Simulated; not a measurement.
# Ga3SnDy2Er, r2SCAN +U: a self-consistent calculation at fixed positions

Program: an electronic-structure code (development build), plane waves with its own PAW datasets. The cell is a crystal's, with a point defect. It was generated, and needn't be a real material.

## Input

Lengths are in Å, energies in eV and positions fractional. Keys for the starting density, mixing and convergence are left out.

```yaml
crystal:
  lattice:
    - [0.017971, -0.02436, 6.04575]
    - [3.712051, -3.736281, 3.048823]
    - [3.555537, 3.597738, -3.026792]
  atoms:
    - { symbol: Ga, position: [0.312087, 0.987258, 0.608025] }
    - { symbol: Ga, position: [0.290771, 0.397496, 0.988284] }
    - { symbol: Ga, position: [0.7014, 0.990546, 0.400306] }
    - { symbol: Sn, position: [0.696738, 0.608161, 0.004001] }
    - { symbol: Dy, position: [0.754442, 0.488231, 0.493686] }
    - { symbol: Dy, position: [0.253603, 0.493039, 0.507711] }
    - { symbol: Er, position: [0.016203, 0.007211, 0.99627] }
kpoints:
  mp_grid: { grid: [4, 4, 4], shift: [0.5, 0.0, 0.0] }
magnetization:
  spin_polarized: false
scf:
  occupations: { method: fermi_dirac }
hamiltonian:
  pseudopotentials: { kind: paw }
  xc: r2scan
  hubbard:
    projectors: all-electron-ortho-atomic
    sites: [{ species: Er, l: f, u_eff: 4.14 }]
basis:
  ecutwfc: 500
```

## Result

- Free energy: -50735.7686 eV per cell, -7247.9669 eV per atom (its zero depends on the PAW datasets)
- Energy extrapolated to zero smearing: -50735.4681 eV per cell
- Valence electrons: 115
- k-points at the start of the run: 32
- Spin: not polarised

Electrons near each atom are the smooth valence density's integral over a sphere (radii in Å: Ga 1.40, Sn 1.40, Dy 1.40, Er 1.40). The spheres may overlap, only waves up to 11 Å⁻¹ are summed, and the values aren't ionic charges.

| Atom | Electrons |
|---|---|
| Ga 1 | 12.01 |
| Ga 2 | 12.03 |
| Ga 3 | 12.01 |
| Sn 4 | 12.46 |
| Dy 5 | 18.02 |
| Dy 6 | 18.02 |
| Er 7 | 19.99 |

Eigenvalues of the Hubbard occupation matrices (for one spin):

- Er 7 4f: 0.00 0.98 0.98 0.99 1.00 1.00 1.00

Long-wave Fourier components of the smooth valence density, as its integral over the cell times exp(-iG·r), in electrons:

| h k l | d, Å | Re | Im |
|---|---|---|---|
| 0 1 0 | 5.252 | -10.1 | -0.86 |
| 0 0 1 | 5.056 | -9.92 | 1.61 |
| 1 1 -1 | 4.676 | 5.20 | -3.30 |
| 1 1 0 | 4.660 | 3.14 | -2.91 |
| 1 0 0 | 4.639 | 4.20 | -1.86 |
| 1 0 -1 | 4.633 | 2.41 | -2.33 |
| 0 1 -1 | 3.653 | 13.0 | -0.44 |
| 0 1 1 | 3.632 | 13.8 | 0.03 |
| 2 1 -1 | 3.023 | 24.7 | -3.43 |
| 1 2 -1 | 2.918 | 21.9 | -4.62 |
| 1 2 0 | 2.909 | 22.1 | -3.82 |
| 1 -1 0 | 2.894 | 21.3 | 1.25 |
| 1 -1 -1 | 2.888 | 24.8 | 0.19 |
| 1 1 -2 | 2.844 | 22.1 | -0.56 |

This state isn't known to be the ground state.
